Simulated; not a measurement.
# Li2AgAl, HSE06: a self-consistent calculation at fixed positions

Program: an electronic-structure code (development build), plane waves with its own PAW datasets. The cell is strained, with displaced atoms. It was generated, and needn't be a real material.

## Input

Lengths are in Å, energies in eV and positions fractional. Keys for the starting density, mixing and convergence are left out.

```yaml
crystal:
  lattice:
    - [0.08722, 3.179172, 3.159093]
    - [3.253648, 0.000622, 3.24569]
    - [3.246202, 3.258323, 0.008069]
  atoms:
    - { symbol: Li, position: [0.46571, 0.479133, 0.485474] }
    - { symbol: Ag, position: [0.829467, 0.719782, 0.777412] }
    - { symbol: Al, position: [0.112283, 0.977179, 0.945961] }
    - { symbol: Li, position: [0.21387, 0.169361, 0.267088] }
kpoints:
  mp_grid: { grid: [4, 3, 3], shift: [0, 0, 0] }
magnetization:
  spin_polarized: false
scf:
  occupations: { method: gaussian, width: 0.2833 }
hamiltonian:
  pseudopotentials: { kind: paw }
  xc: hse06
basis:
  ecutwfc: 420
```

## Result

The hybrid ran on the mesh above. Its free energy and density were then corrected to a 5×5×5 mesh, by adding the change that a PBE run showed between the two meshes.

- Free energy: -8541.3361 eV per cell, -2135.3340 eV per atom (its zero depends on the PAW datasets)
- Valence electrons: 28
- k-points at the start of the run: 19
- Spin: not polarised

Electrons near each atom are the smooth valence density's integral over a sphere (radii in Å: Li 1.40, Ag 1.40, Al 1.40). The spheres may overlap, only waves up to 11 Å⁻¹ are summed, and the values aren't ionic charges.

| Atom | Electrons |
|---|---|
| Li 1 | 2.91 |
| Ag 2 | 18.20 |
| Al 3 | 1.98 |
| Li 4 | 2.87 |

Long-wave Fourier components of the smooth valence density, as the integral over the cell of the density times exp(-iG·r), in electrons:

| h k l | d, Å | Re | Im |
|---|---|---|---|
| 1 1 1 | 3.740 | -8.93 | -12.3 |
| 0 1 0 | 3.739 | -2.80 | 12.2 |
| 0 0 1 | 3.727 | 1.11 | 12.3 |
| 1 0 0 | 3.607 | 5.95 | 9.38 |
| 1 0 1 | 3.217 | -9.87 | 8.38 |
| 0 1 1 | 3.204 | -12.6 | -0.28 |
| 1 1 0 | 3.197 | -11.7 | 3.05 |
| 1 1 2 | 2.300 | 10.5 | -4.45 |
| 1 2 1 | 2.298 | 11.4 | -0.57 |
| 0 1 -1 | 2.296 | 12.1 | 4.45 |
| 1 -1 0 | 2.242 | 10.4 | -6.38 |
| 2 1 1 | 2.240 | 7.50 | -5.77 |
| 1 0 -1 | 2.230 | 12.0 | -2.35 |
| 1 0 2 | 1.960 | -7.57 | -4.46 |

This state isn't known to be the ground state.
